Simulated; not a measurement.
# OH2, r2SCAN: a self-consistent calculation at fixed positions

Program: an electronic-structure code (development build), plane waves with its own PAW datasets. The system is an isolated atom, molecule or cluster in a periodic box.

## Input

Lengths are in Å, energies in eV and positions fractional. Keys for the starting density, mixing and convergence are left out.

```yaml
crystal:
  lattice:
    - [13.163015, 0.0, 0.0]
    - [0.0, 12.709684, 0.0]
    - [0.0, 0.0, 12.528239]
  atoms:
    - { symbol: O, position: [0.522137494, 0.470498716, 0.522687123] }
    - { symbol: H, position: [0.454294859, 0.47140491, 0.518410336] }
    - { symbol: H, position: [0.545705141, 0.529501284, 0.477312877] }
kpoints:
  mp_grid: { grid: [1, 1, 1], shift: [0.0, 0.0, 0.0] }
magnetization:
  spin_polarized: false
scf:
  occupations: { method: fixed }
  lower_state_search: "off"
hamiltonian:
  pseudopotentials: { kind: paw }
  xc: r2scan
basis:
  ecutwfc: 500
```

## Result

- Free energy: -600.2164 eV per cell, -200.0721 eV per atom (its zero depends on the PAW datasets)
- Valence electrons: 8
- k-points at the start of the run: 1
- Spin: not polarised

Electrons near each atom are the smooth valence density's integral over a sphere (radii in Å: O 0.95, H 0.66). The spheres may overlap, only waves up to 11 Å⁻¹ are summed, and the values aren't ionic charges.

| Atom | Electrons |
|---|---|
| O 1 | 6.03 |
| H 2 | 1.27 |
| H 3 | 0.99 |

Long-wave Fourier components of the smooth valence density, as its integral over the cell times exp(-iG·r), in electrons:

| h k l | d, Å | Re | Im |
|---|---|---|---|
| 1 0 0 | 13.163 | -7.73 | 0.91 |
| 0 1 0 | 12.710 | -7.69 | -1.19 |
| 0 0 1 | 12.528 | -7.74 | 0.91 |
| 1 1 0 | 9.143 | 7.55 | 0.29 |
| 1 -1 0 | 9.143 | 7.32 | -2.03 |
| 1 0 1 | 9.075 | 7.39 | -1.76 |
| 1 0 -1 | 9.075 | 7.57 | 0.00 |
| 0 1 1 | 8.922 | 7.61 | 0.28 |
| 0 1 -1 | 8.922 | 7.26 | 2.03 |
| 1 1 1 | 7.386 | -7.38 | 0.59 |
| 1 1 -1 | 7.386 | -7.22 | -1.15 |
| 1 -1 1 | 7.386 | -6.83 | 2.79 |
| 1 -1 -1 | 7.386 | -7.34 | 1.14 |
| 2 0 0 | 6.582 | 6.98 | -1.69 |

This state isn't known to be the ground state.
